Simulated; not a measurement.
# CoI2, HSE06: a self-consistent calculation at fixed positions

Program: an electronic-structure code (development build), plane waves with its own PAW datasets. The cell is a known structure type with other elements put in, at an estimated volume. It was generated, and needn't be a real material.

## Input

Lengths are in Å, energies in eV and positions fractional. Keys for the starting density, mixing and convergence are left out.

```yaml
crystal:
  lattice:
    - [2.015307, 3.490611, 0.0]
    - [-2.015307, 3.490611, 0.0]
    - [0.0, 0.0, 6.734317]
  atoms:
    - { symbol: Co, position: [0.0, 0.0, 0.0] }
    - { symbol: I, position: [0.33333, 0.33334, 0.25] }
    - { symbol: I, position: [0.66667, 0.66666, 0.75] }
kpoints:
  mp_grid: { grid: [3, 3, 2], shift: [0, 0, 0] }
magnetization:
  spin_polarized: false
scf:
  occupations: { method: fermi_dirac }
hamiltonian:
  pseudopotentials: { kind: paw }
  xc: hse06
basis:
  ecutwfc: 420
```

## Result

The hybrid ran on the mesh above. Its free energy and density were then corrected to a 5×5×3 mesh, by adding the change that a PBE run showed between the two meshes.

- Free energy: -20158.3911 eV per cell, -6719.4637 eV per atom (its zero depends on the PAW datasets)
- Valence electrons: 51
- k-points at the start of the run: 6
- Spin: not polarised

Electrons near each atom are the smooth valence density's integral over a sphere (radii in Å: Co 1.39, I 1.40). The spheres may overlap, only waves up to 11 Å⁻¹ are summed, and the values aren't ionic charges.

| Atom | Electrons |
|---|---|
| Co 1 | 16.01 |
| I 2 | 15.01 |
| I 3 | 15.01 |

Long-wave Fourier components of the smooth valence density, as its integral over the cell times exp(-iG·r), in electrons:

| h k l | d, Å | Re | Im |
|---|---|---|---|
| 0 0 1 | 6.734 | 15.8 | 0.00 |
| 0 1 0 | 3.491 | 2.06 | 0.00 |
| 1 0 0 | 3.491 | 2.06 | 0.00 |
| 1 1 0 | 3.491 | 2.06 | 0.00 |
| 0 0 2 | 3.367 | -8.90 | 0.00 |
| 0 1 1 | 3.099 | -5.25 | 0.00 |
| 0 1 -1 | 3.099 | 30.6 | 0.00 |
| 1 0 1 | 3.099 | -5.25 | 0.00 |
| 1 0 -1 | 3.099 | 30.6 | 0.00 |
| 1 1 1 | 3.099 | 30.6 | 0.00 |
| 1 1 -1 | 3.099 | -5.25 | 0.00 |
| 0 1 2 | 2.423 | 19.2 | 0.00 |
| 0 1 -2 | 2.423 | 19.2 | 0.00 |
| 1 0 2 | 2.423 | 19.2 | 0.00 |

This state isn't known to be the ground state.
